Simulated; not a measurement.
# I2O4Sr2Bi2, PBE: a self-consistent calculation at fixed positions

Program: an electronic-structure code (development build), plane waves with its own PAW datasets. The cell is disordered. It was generated, and needn't be a real material.

## Input

Lengths are in Å, energies in eV and positions fractional. Keys for the starting density, mixing and convergence are left out.

```yaml
crystal:
  lattice:
    - [6.221028, -0.038648, 0.366928]
    - [-0.498857, 6.196885, -0.068894]
    - [-0.879424, 0.693002, 5.921793]
  atoms:
    - { symbol: I, position: [0.014798, 0.072608, 0.148579] }
    - { symbol: I, position: [0.511231, 0.86319, 0.484262] }
    - { symbol: O, position: [0.359093, 0.518046, 0.700042] }
    - { symbol: O, position: [0.240578, 0.407973, 0.218892] }
    - { symbol: O, position: [0.703697, 0.533388, 0.584857] }
    - { symbol: O, position: [0.244619, 0.845707, 0.766053] }
    - { symbol: Sr, position: [0.944919, 0.163603, 0.633391] }
    - { symbol: Sr, position: [0.506086, 0.164968, 0.994902] }
    - { symbol: Bi, position: [0.941871, 0.601806, 0.936226] }
    - { symbol: Bi, position: [0.061035, 0.666627, 0.431526] }
kpoints:
  mp_grid: { grid: [3, 3, 3], shift: [0.0, 0.0, 0.0] }
magnetization:
  spin_polarized: false
scf:
  occupations: { method: fermi_dirac }
  lower_state_search: "off"
hamiltonian:
  pseudopotentials: { kind: paw }
  xc: pbe
basis:
  ecutwfc: 420
```

## Result

- Free energy: -49170.7015 eV per cell, -4917.0701 eV per atom (its zero depends on the PAW datasets)
- Energy extrapolated to zero smearing: -49170.6183 eV per cell
- Valence electrons: 108
- k-points at the start of the run: 14
- Spin: not polarised

Electrons near each atom are the smooth valence density's integral over a sphere (radii in Å: I 1.40, O 0.95, Sr 1.40, Bi 1.40). The spheres may overlap, only waves up to 11 Å⁻¹ are summed, and the values aren't ionic charges.

| Atom | Electrons |
|---|---|
| I 1 | 15.21 |
| I 2 | 15.10 |
| O 3 | 5.38 |
| O 4 | 5.43 |
| O 5 | 5.42 |
| O 6 | 5.45 |
| Sr 7 | 8.07 |
| Sr 8 | 7.97 |
| Bi 9 | 12.70 |
| Bi 10 | 12.73 |

Long-wave Fourier components of the smooth valence density, as its integral over the cell times exp(-iG·r), in electrons:

| h k l | d, Å | Re | Im |
|---|---|---|---|
| 1 0 0 | 6.189 | 17.9 | -8.02 |
| 0 1 0 | 6.157 | 1.79 | 12.8 |
| 0 0 1 | 5.968 | -8.13 | 0.84 |
| 1 -1 0 | 4.545 | -8.35 | 1.65 |
| 0 1 1 | 4.538 | -4.22 | -28.2 |
| 1 0 -1 | 4.477 | 17.1 | 8.57 |
| 1 1 0 | 4.205 | -2.21 | -1.01 |
| 1 0 1 | 4.135 | 8.50 | -9.36 |
| 0 1 -1 | 4.070 | 8.15 | -9.16 |
| 1 -1 -1 | 3.884 | 2.74 | -5.79 |
| 1 1 1 | 3.471 | 5.39 | 12.7 |
| 1 1 -1 | 3.405 | -5.21 | 5.33 |
| 1 -1 1 | 3.396 | 14.9 | -21.8 |
| 2 0 0 | 3.094 | 27.0 | 0.45 |

This state isn't known to be the ground state.
